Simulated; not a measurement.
# Gd2O2, BLYP +U with spin-orbit coupling: a self-consistent calculation at fixed positions

Program: an electronic-structure code (development build), plane waves with its own PAW datasets. The cell matches entry 1539084 of the Crystallography Open Database, at 0.996 times its volume per atom.

## Input

Lengths are in Å, energies in eV and positions fractional. Keys for the starting density, mixing and convergence are left out.

```yaml
crystal:
  lattice:
    - [2.696725, 5.39345, 2.696725]
    - [2.696725, 0.0, 2.696725]
    - [-2.696725, 0.0, 2.696725]
  atoms:
    - { symbol: Gd, position: [0.0, 0.0, 0.0], spin: 7, spin_axis: [-0.70711, 0.0, 0.70711] }
    - { symbol: Gd, position: [0.5, 0.0, 0.5], spin: 7, spin_axis: [-0.70711, 0.0, 0.70711] }
    - { symbol: O, position: [0.25, 0.25, 0.0] }
    - { symbol: O, position: [0.75, 0.25, 0.5] }
kpoints:
  mp_grid: { grid: [4, 6, 5], shift: [0.0, 0.5, 0.0] }
magnetization:
  noncollinear: true
  spin_orbit: true
scf:
  occupations: { method: cold, width: 0.0257 }
hamiltonian:
  pseudopotentials: { kind: paw_fr }
  xc: blyp
  hubbard:
    projectors: all-electron-ortho-atomic
    sites: [{ species: Gd, l: f, u_eff: 2.47 }]
basis:
  ecutwfc: 420
```

## Result

- Free energy: -19871.9404 eV per cell, -4967.9851 eV per atom (its zero depends on the PAW datasets)
- Energy extrapolated to zero smearing: -19871.9403 eV per cell
- Valence electrons: 48
- k-points at the start of the run: 72
- Spin: spinor wavefunctions
- Total spin moment of the cell: about (-10.9, 0.0, 10.9) μB

Electrons near each atom are the smooth valence density's integral over a sphere (radii in Å: Gd 1.40, O 0.95). The spheres may overlap, only waves up to 11 Å⁻¹ are summed, and the values aren't ionic charges. The spin moments are the program's own, under a smooth weight round each atom that overlaps its neighbours', so an atom can show some of a neighbour's spin and they needn't add up to the total.

| Atom | Electrons | Spin moment (x, y, z), μB |
|---|---|---|
| Gd 1 | 15.76 | -4.82, 0.00, 4.82 |
| Gd 2 | 15.76 | -4.82, 0.00, 4.82 |
| O 3 | 5.69 | -0.18, 0.00, 0.18 |
| O 4 | 5.69 | -0.18, 0.00, 0.18 |

Eigenvalues of the Hubbard occupation matrices (spin and orbital together):

- Gd 1 4f: 0.00 0.00 0.01 0.01 0.01 0.01 0.04 1.00 1.00 1.00 1.00 1.00 1.00 1.00
- Gd 2 4f: 0.00 0.00 0.01 0.01 0.01 0.01 0.04 1.00 1.00 1.00 1.00 1.00 1.00 1.00

Long-wave Fourier components of the smooth valence density, as its integral over the cell times exp(-iG·r), in electrons:

| h k l | d, Å | Re | Im |
|---|---|---|---|
| 0 1 0 | 3.114 | 21.6 | -9.22 |
| 1 0 1 | 3.114 | 21.6 | -9.22 |
| 1 0 -1 | 3.114 | 21.6 | -9.22 |
| 2 1 0 | 3.114 | 21.6 | 9.22 |
| 1 1 1 | 2.697 | 10.3 | 0.00 |
| 1 1 -1 | 2.697 | 10.3 | 0.00 |
| 2 0 0 | 2.697 | 10.3 | 0.00 |
| 1 -1 -1 | 1.907 | 17.8 | 0.00 |
| 0 0 2 | 1.907 | 17.8 | 0.00 |
| 1 -1 1 | 1.907 | 17.8 | 0.00 |
| 2 2 0 | 1.907 | 17.8 | 0.00 |
| 3 1 1 | 1.907 | 17.8 | 0.00 |
| 3 1 -1 | 1.907 | 17.8 | 0.00 |
| 0 1 2 | 1.626 | 8.78 | -4.19 |

This state isn't known to be the ground state.
